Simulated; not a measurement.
# Ti2O2Cl2H2, r2SCAN: a self-consistent calculation at fixed positions

Program: an electronic-structure code (development build), plane waves with its own PAW datasets. The cell is a known structure type with other elements put in, at an estimated volume. It was generated, and needn't be a real material.

## Input

Lengths are in Å, energies in eV and positions fractional. Keys for the starting density, mixing and convergence are left out.

```yaml
crystal:
  lattice:
    - [3.43363597, 0.0, 0.0]
    - [-1.71681799, 2.97361649, 0.0]
    - [0.0, 0.0, 9.58519281]
  atoms:
    - { symbol: Ti, position: [0.3333, 0.6667, 0.00791] }
    - { symbol: Ti, position: [0.6666, 0.3333, 0.50791] }
    - { symbol: O, position: [0.0, 0.0, 0.0892] }
    - { symbol: O, position: [0.0, 0.0, 0.5892] }
    - { symbol: Cl, position: [0.3333, 0.6667, 0.3433] }
    - { symbol: Cl, position: [0.6666, 0.3333, 0.8433] }
    - { symbol: H, position: [0.0, 0.0, 0.18] }
    - { symbol: H, position: [0.0, 0.0, 0.68] }
kpoints:
  mp_grid: { grid: [6, 6, 2], shift: [0.0, 0.0, 0.5] }
magnetization:
  spin_polarized: true
scf:
  occupations: { method: fermi_dirac, width: 0.0403 }
hamiltonian:
  pseudopotentials: { kind: paw }
  xc: r2scan
basis:
  ecutwfc: 500
```

## Result

- Free energy: -8352.0067 eV per cell, -1044.0008 eV per atom (its zero depends on the PAW datasets)
- Energy extrapolated to zero smearing: -8352.0066 eV per cell
- Valence electrons: 52
- k-points at the start of the run: 36 (the crystal's symmetry wasn't imposed)
- Spin: collinear
- Total spin moment of the cell: about 0.0 μB

Electrons near each atom are the smooth valence density's integral over a sphere (radii in Å: Ti 1.40, O 0.95, Cl 1.28, H 0.66). The spheres may overlap, only waves up to 11 Å⁻¹ are summed, and the values aren't ionic charges. The spin moments are the program's own, from other spheres that don't overlap.

| Atom | Electrons | Spin moment, μB |
|---|---|---|
| Ti 1 | 11.04 | -1.34 |
| Ti 2 | 11.05 | 1.34 |
| O 3 | 6.04 | -0.01 |
| O 4 | 6.04 | 0.01 |
| Cl 5 | 6.36 | 0.03 |
| Cl 6 | 6.36 | -0.03 |
| H 7 | 1.36 | 0.00 |
| H 8 | 1.36 | 0.00 |

Long-wave Fourier components of the smooth valence density, as its integral over the cell times exp(-iG·r), in electrons:

| h k l | d, Å | Re | Im |
|---|---|---|---|
| 0 0 2 | 4.793 | 18.7 | -2.90 |
| 0 1 0 | 2.974 | -0.71 | 0.00 |
| 1 -1 0 | 2.974 | -0.72 | 0.00 |
| 1 0 0 | 2.974 | -0.72 | 0.00 |
| 0 1 1 | 2.840 | 5.25 | 9.06 |
| 0 1 -1 | 2.840 | -5.25 | 9.06 |
| 1 -1 1 | 2.840 | 5.25 | 9.06 |
| 1 -1 -1 | 2.840 | -5.25 | 9.06 |
| 1 0 1 | 2.840 | -5.25 | -9.06 |
| 1 0 -1 | 2.840 | 5.25 | -9.06 |
| 0 1 2 | 2.527 | -2.41 | -9.71 |
| 0 1 -2 | 2.527 | -2.41 | 9.71 |
| 1 -1 2 | 2.527 | -2.42 | -9.71 |
| 1 -1 -2 | 2.527 | -2.42 | 9.71 |

This state isn't known to be the ground state.
